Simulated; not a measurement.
# Rh4Ge4Mg2, a composed functional: a self-consistent calculation at fixed positions

Program: an electronic-structure code (development build), plane waves with its own PAW datasets. The cell is a known structure type with other elements put in, at an estimated volume. It was generated, and needn't be a real material.

## Input

Lengths are in Å, energies in eV and positions fractional. Keys for the starting density, mixing and convergence are left out.

```yaml
crystal:
  lattice:
    - [6.610858, 0.0, 0.0]
    - [0.0, 6.610858, 0.0]
    - [0.0, 0.0, 3.893642]
  atoms:
    - { symbol: Rh, position: [0.17829, 0.67829, 0.5] }
    - { symbol: Rh, position: [0.32171, 0.17829, 0.5] }
    - { symbol: Rh, position: [0.82171, 0.32171, 0.5] }
    - { symbol: Rh, position: [0.67829, 0.82171, 0.5] }
    - { symbol: Ge, position: [0.37965, 0.87966, 0.0] }
    - { symbol: Ge, position: [0.12034, 0.37965, 0.0] }
    - { symbol: Ge, position: [0.62035, 0.12034, 0.0] }
    - { symbol: Ge, position: [0.87966, 0.62035, 0.0] }
    - { symbol: Mg, position: [0.0, 0.0, 0.0] }
    - { symbol: Mg, position: [0.5, 0.5, 0.0] }
kpoints:
  mp_grid: { grid: [2, 2, 3], shift: [0, 0, 0] }
magnetization:
  spin_polarized: false
scf:
  occupations: { method: fermi_dirac }
hamiltonian:
  pseudopotentials: { kind: paw }
  xc: { exchange: pbe, correlation: pbe, exx: { coeff: 0.393 } }
basis:
  ecutwfc: 420
```

## Result

The hybrid ran on the mesh above. Its free energy and density were then corrected to a 3×3×5 mesh, by adding the change that a PBE run showed between the two meshes.

- Free energy: -46656.0096 eV per cell, -4665.6010 eV per atom (its zero depends on the PAW datasets)
- Valence electrons: 144
- k-points at the start of the run: 6
- Spin: not polarised

Electrons near each atom are the smooth valence density's integral over a sphere (radii in Å: Rh 1.40, Ge 1.40, Mg 1.40). The spheres may overlap, only waves up to 11 Å⁻¹ are summed, and the values aren't ionic charges.

| Atom | Electrons |
|---|---|
| Rh 1 | 16.07 |
| Rh 2 | 16.07 |
| Rh 3 | 16.07 |
| Rh 4 | 16.07 |
| Ge 5 | 13.16 |
| Ge 6 | 13.16 |
| Ge 7 | 13.16 |
| Ge 8 | 13.16 |
| Mg 9 | 9.05 |
| Mg 10 | 9.05 |

Long-wave Fourier components of the smooth valence density, as its integral over the cell times exp(-iG·r), in electrons:

| h k l | d, Å | Re | Im |
|---|---|---|---|
| 1 1 0 | 4.675 | -18.6 | 0.00 |
| 1 -1 0 | 4.675 | -18.6 | 0.00 |
| 0 0 1 | 3.894 | 7.98 | 0.00 |
| 0 2 0 | 3.305 | -11.7 | 0.00 |
| 2 0 0 | 3.305 | -11.7 | 0.00 |
| 1 1 1 | 2.992 | 1.79 | 0.00 |
| 1 1 -1 | 2.992 | 1.79 | 0.00 |
| 1 -1 1 | 2.992 | 1.79 | 0.00 |
| 1 -1 -1 | 2.992 | 1.79 | 0.00 |
| 1 2 0 | 2.957 | -3.80 | 0.00 |
| 1 -2 0 | 2.957 | 3.80 | 0.00 |
| 2 1 0 | 2.957 | 3.80 | 0.00 |
| 2 -1 0 | 2.957 | -3.80 | 0.00 |
| 0 2 1 | 2.520 | 37.5 | 0.00 |

This state isn't known to be the ground state.
